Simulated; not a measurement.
# P6Ge2, r2SCAN: a self-consistent calculation at fixed positions

Program: an electronic-structure code (development build), plane waves with its own PAW datasets. The cell is a known structure type with other elements put in, at an estimated volume. It was generated, and needn't be a real material.

## Input

Lengths are in Å, energies in eV and positions fractional. Keys for the starting density, mixing and convergence are left out.

```yaml
crystal:
  lattice:
    - [3.528748, 2.037324, 3.35172]
    - [-3.528748, 2.037324, 3.35172]
    - [0.0, -4.074648, 3.35172]
  atoms:
    - { symbol: P, position: [0.7967, 0.255, 0.7967] }
    - { symbol: P, position: [0.7967, 0.7967, 0.255] }
    - { symbol: P, position: [0.255, 0.7967, 0.7967] }
    - { symbol: P, position: [0.2033, 0.745, 0.2033] }
    - { symbol: P, position: [0.745, 0.2033, 0.2033] }
    - { symbol: P, position: [0.2033, 0.2033, 0.745] }
    - { symbol: Ge, position: [0.2576, 0.2576, 0.2576] }
    - { symbol: Ge, position: [0.7424, 0.7424, 0.7424] }
kpoints:
  mp_grid: { grid: [4, 4, 4], shift: [0.5, 0.5, 0.5] }
magnetization:
  spin_polarized: false
scf:
  occupations: { method: fermi_dirac }
  lower_state_search: "off"
hamiltonian:
  pseudopotentials: { kind: paw }
  xc: r2scan
basis:
  ecutwfc: 500
```

## Result

- Free energy: -13160.2426 eV per cell, -1645.0303 eV per atom (its zero depends on the PAW datasets)
- Energy extrapolated to zero smearing: -13160.2169 eV per cell
- Valence electrons: 58
- k-points at the start of the run: 10
- Spin: not polarised

Electrons near each atom are the smooth valence density's integral over a sphere (radii in Å: P 1.39, Ge 1.40). The spheres may overlap, only waves up to 11 Å⁻¹ are summed, and the values aren't ionic charges.

| Atom | Electrons |
|---|---|
| P 1 | 4.87 |
| P 2 | 4.87 |
| P 3 | 4.87 |
| P 4 | 4.87 |
| P 5 | 4.87 |
| P 6 | 4.87 |
| Ge 7 | 12.82 |
| Ge 8 | 12.82 |

Long-wave Fourier components of the smooth valence density, as its integral over the cell times exp(-iG·r), in electrons:

| h k l | d, Å | Re | Im |
|---|---|---|---|
| 0 1 0 | 5.223 | 2.71 | 0.00 |
| 1 0 0 | 5.223 | 2.71 | 0.00 |
| 0 0 1 | 5.223 | 2.71 | 0.00 |
| 1 1 0 | 3.883 | -16.0 | 0.00 |
| 0 1 1 | 3.883 | -16.0 | 0.00 |
| 1 0 1 | 3.883 | -16.0 | 0.00 |
| 0 1 -1 | 3.529 | 16.6 | 0.00 |
| 1 0 -1 | 3.529 | 16.6 | 0.00 |
| 1 -1 0 | 3.529 | 16.6 | 0.00 |
| 1 1 1 | 3.352 | 10.3 | 0.00 |
| 1 1 -1 | 2.924 | -2.92 | 0.00 |
| 1 -1 1 | 2.924 | -2.92 | 0.00 |
| 1 -1 -1 | 2.924 | -2.92 | 0.00 |
| 0 2 0 | 2.611 | -24.3 | 0.00 |

This state isn't known to be the ground state.
